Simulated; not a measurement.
# Se4FeC2, r2SCAN: a self-consistent calculation at fixed positions

Program: an electronic-structure code (development build), plane waves with its own PAW datasets. The cell is a known structure type with other elements put in, at an estimated volume. It was generated, and needn't be a real material.

## Input

Lengths are in Å, energies in eV and positions fractional. Keys for the starting density, mixing and convergence are left out.

```yaml
crystal:
  lattice:
    - [0.0, 5.457082, 0.0]
    - [5.457082, 0.0, 0.0]
    - [2.728541, 2.728541, -5.172499]
  atoms:
    - { symbol: Se, position: [0.382, 0.361, 0.766] }
    - { symbol: Se, position: [0.639, 0.148, 0.234] }
    - { symbol: Se, position: [0.852, 0.873, 0.766] }
    - { symbol: Se, position: [0.127, 0.618, 0.234] }
    - { symbol: Fe, position: [0.25, 0.75, 0.5] }
    - { symbol: C, position: [0.75, 0.25, 0.5] }
    - { symbol: C, position: [0.0, 0.0, 0.0] }
kpoints:
  mp_grid: { grid: [4, 4, 4], shift: [0.0, 0.0, 0.0] }
magnetization:
  spin_polarized: false
scf:
  occupations: { method: fermi_dirac }
  lower_state_search: "off"
hamiltonian:
  pseudopotentials: { kind: paw }
  xc: r2scan
basis:
  ecutwfc: 500
```

## Result

- Free energy: -26892.7673 eV per cell, -3841.8239 eV per atom (its zero depends on the PAW datasets)
- Energy extrapolated to zero smearing: -26892.6545 eV per cell
- Valence electrons: 88
- k-points at the start of the run: 14
- Spin: not polarised

Electrons near each atom are the smooth valence density's integral over a sphere (radii in Å: Se 1.40, Fe 1.40, C 1.06). The spheres may overlap, only waves up to 11 Å⁻¹ are summed, and the values aren't ionic charges.

| Atom | Electrons |
|---|---|
| Se 1 | 14.85 |
| Se 2 | 14.85 |
| Se 3 | 14.85 |
| Se 4 | 14.85 |
| Fe 5 | 15.49 |
| C 6 | 3.25 |
| C 7 | 3.24 |

Long-wave Fourier components of the smooth valence density, as its integral over the cell times exp(-iG·r), in electrons:

| h k l | d, Å | Re | Im |
|---|---|---|---|
| 0 0 1 | 5.173 | -8.54 | 0.00 |
| 0 1 0 | 4.827 | 1.96 | 8.33 |
| 0 1 1 | 4.827 | 1.96 | -8.33 |
| 1 0 0 | 4.827 | 1.96 | -8.33 |
| 1 0 1 | 4.827 | 1.96 | 8.33 |
| 1 1 1 | 3.859 | -13.0 | 0.00 |
| 1 -1 0 | 3.859 | -13.0 | 0.00 |
| 1 1 0 | 3.093 | 16.1 | 43.6 |
| 1 1 2 | 3.093 | 16.1 | -43.6 |
| 1 -1 1 | 3.093 | 16.1 | 43.6 |
| 1 -1 -1 | 3.093 | 16.1 | -43.6 |
| 0 1 2 | 2.915 | 2.67 | 11.4 |
| 0 1 -1 | 2.915 | 2.67 | -11.4 |
| 1 0 2 | 2.915 | 2.67 | -11.4 |

This state isn't known to be the ground state.
